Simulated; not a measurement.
# Rb2PtCl6, PBEsol: a self-consistent calculation at fixed positions

Program: an electronic-structure code (development build), plane waves with its own PAW datasets. The cell is a known structure type with other elements put in, then strained and with its atoms displaced. It was generated, and needn't be a real material.

## Input

Lengths are in Å, energies in eV and positions fractional. Keys for the starting density, mixing and convergence are left out.

```yaml
crystal:
  lattice:
    - [0.00948, 4.911941, 4.903584]
    - [4.893572, -0.005827, 4.918891]
    - [4.8818, 4.915475, 0.005945]
  atoms:
    - { symbol: Rb, position: [0.249363, 0.240825, 0.241908] }
    - { symbol: Rb, position: [0.744581, 0.740305, 0.751399] }
    - { symbol: Pt, position: [0.995891, 0.996318, 0.000186] }
    - { symbol: Cl, position: [0.747644, 0.233004, 0.254081] }
    - { symbol: Cl, position: [0.249584, 0.768632, 0.240148] }
    - { symbol: Cl, position: [0.251946, 0.732449, 0.758171] }
    - { symbol: Cl, position: [0.766853, 0.235404, 0.749965] }
    - { symbol: Cl, position: [0.231276, 0.237149, 0.768336] }
    - { symbol: Cl, position: [0.769945, 0.75989, 0.219107] }
kpoints:
  mp_grid: { grid: [3, 3, 3], shift: [0.0, 0.5, 0.5] }
magnetization:
  spin_polarized: false
scf:
  occupations: { method: fermi_dirac }
  lower_state_search: "off"
hamiltonian:
  pseudopotentials: { kind: paw }
  xc: pbesol
basis:
  ecutwfc: 420
```

## Result

- Free energy: -25193.6261 eV per cell, -2799.2918 eV per atom (its zero depends on the PAW datasets)
- Energy extrapolated to zero smearing: -25193.6254 eV per cell
- Valence electrons: 78
- k-points at the start of the run: 14
- Spin: not polarised

Electrons near each atom are the smooth valence density's integral over a sphere (radii in Å: Rb 1.40, Pt 1.40, Cl 1.28). The spheres may overlap, only waves up to 11 Å⁻¹ are summed, and the values aren't ionic charges.

| Atom | Electrons |
|---|---|
| Rb 1 | 7.45 |
| Rb 2 | 7.45 |
| Pt 3 | 17.03 |
| Cl 4 | 6.16 |
| Cl 5 | 6.16 |
| Cl 6 | 6.14 |
| Cl 7 | 6.19 |
| Cl 8 | 6.22 |
| Cl 9 | 6.26 |

Long-wave Fourier components of the smooth valence density, as its integral over the cell times exp(-iG·r), in electrons:

| h k l | d, Å | Re | Im |
|---|---|---|---|
| 0 1 0 | 5.674 | 17.3 | 0.36 |
| 1 1 1 | 5.665 | 15.6 | 0.75 |
| 0 0 1 | 5.655 | 18.0 | 0.08 |
| 1 0 0 | 5.650 | 16.9 | 0.31 |
| 1 0 1 | 4.917 | 12.4 | 0.05 |
| 1 1 0 | 4.908 | 12.5 | 0.13 |
| 0 1 1 | 4.883 | 12.4 | -0.76 |
| 0 1 -1 | 3.477 | 13.6 | 2.49 |
| 2 1 1 | 3.470 | 13.3 | 3.02 |
| 1 2 1 | 3.469 | 13.3 | 0.08 |
| 1 -1 0 | 3.465 | 13.5 | 0.76 |
| 1 1 2 | 3.464 | 13.2 | 2.17 |
| 1 0 -1 | 3.454 | 13.6 | -0.35 |
| 1 -1 1 | 2.966 | 9.95 | 0.05 |

This state isn't known to be the ground state.
